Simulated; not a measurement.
# Au2ErSi2, PBE: a self-consistent calculation at fixed positions

Program: an electronic-structure code (development build), plane waves with its own PAW datasets. The cell is strained, with displaced atoms. It was generated, and needn't be a real material.

## Input

Lengths are in Å, energies in eV and positions fractional. Keys for the starting density, mixing and convergence are left out.

```yaml
crystal:
  lattice:
    - [-0.019299, 4.175803, 0.053403]
    - [4.236308, -0.019299, 0.001351]
    - [2.106886, 2.014266, -5.021502]
  atoms:
    - { symbol: Au, position: [0.787844, 0.248791, 0.477942] }
    - { symbol: Au, position: [0.255137, 0.727002, 0.513348] }
    - { symbol: Er, position: [0.999133, 0.023177, 0.986195] }
    - { symbol: Si, position: [0.358048, 0.378044, 0.221291] }
    - { symbol: Si, position: [0.609435, 0.616476, 0.785914] }
kpoints:
  mp_grid: { grid: [5, 5, 4], shift: [0.0, 0.0, 0.0] }
magnetization:
  spin_polarized: false
scf:
  occupations: { method: fermi_dirac, width: 0.0729 }
  lower_state_search: "off"
hamiltonian:
  pseudopotentials: { kind: paw }
  xc: pbe
basis:
  ecutwfc: 420
```

## Result

- Free energy: -39658.5791 eV per cell, -7931.7158 eV per atom (its zero depends on the PAW datasets)
- Energy extrapolated to zero smearing: -39658.3864 eV per cell
- Valence electrons: 68
- k-points at the start of the run: 51
- Spin: not polarised

Electrons near each atom are the smooth valence density's integral over a sphere (radii in Å: Au 1.40, Er 1.40, Si 1.40). The spheres may overlap, only waves up to 11 Å⁻¹ are summed, and the values aren't ionic charges.

| Atom | Electrons |
|---|---|
| Au 1 | 18.12 |
| Au 2 | 18.08 |
| Er 3 | 20.00 |
| Si 4 | 3.84 |
| Si 5 | 3.71 |

Long-wave Fourier components of the smooth valence density, as its integral over the cell times exp(-iG·r), in electrons:

| h k l | d, Å | Re | Im |
|---|---|---|---|
| 0 0 1 | 5.048 | -11.9 | 0.72 |
| 0 1 0 | 3.907 | 11.9 | -2.65 |
| 0 1 1 | 3.905 | 12.4 | -1.12 |
| 1 0 0 | 3.893 | 17.0 | -0.57 |
| 1 0 1 | 3.824 | 13.7 | 1.27 |
| 1 -1 0 | 2.987 | -6.34 | 7.31 |
| 1 1 1 | 2.960 | -6.69 | 0.18 |
| 1 0 -1 | 2.653 | 9.63 | -0.28 |
| 0 1 -1 | 2.636 | 17.3 | -2.86 |
| 0 1 2 | 2.634 | 16.9 | 0.78 |
| 1 -1 -1 | 2.591 | 32.7 | -3.88 |
| 1 0 2 | 2.588 | 10.8 | 2.55 |
| 1 1 0 | 2.574 | 32.7 | -3.01 |
| 1 -1 1 | 2.551 | 32.3 | -0.58 |

This state isn't known to be the ground state.
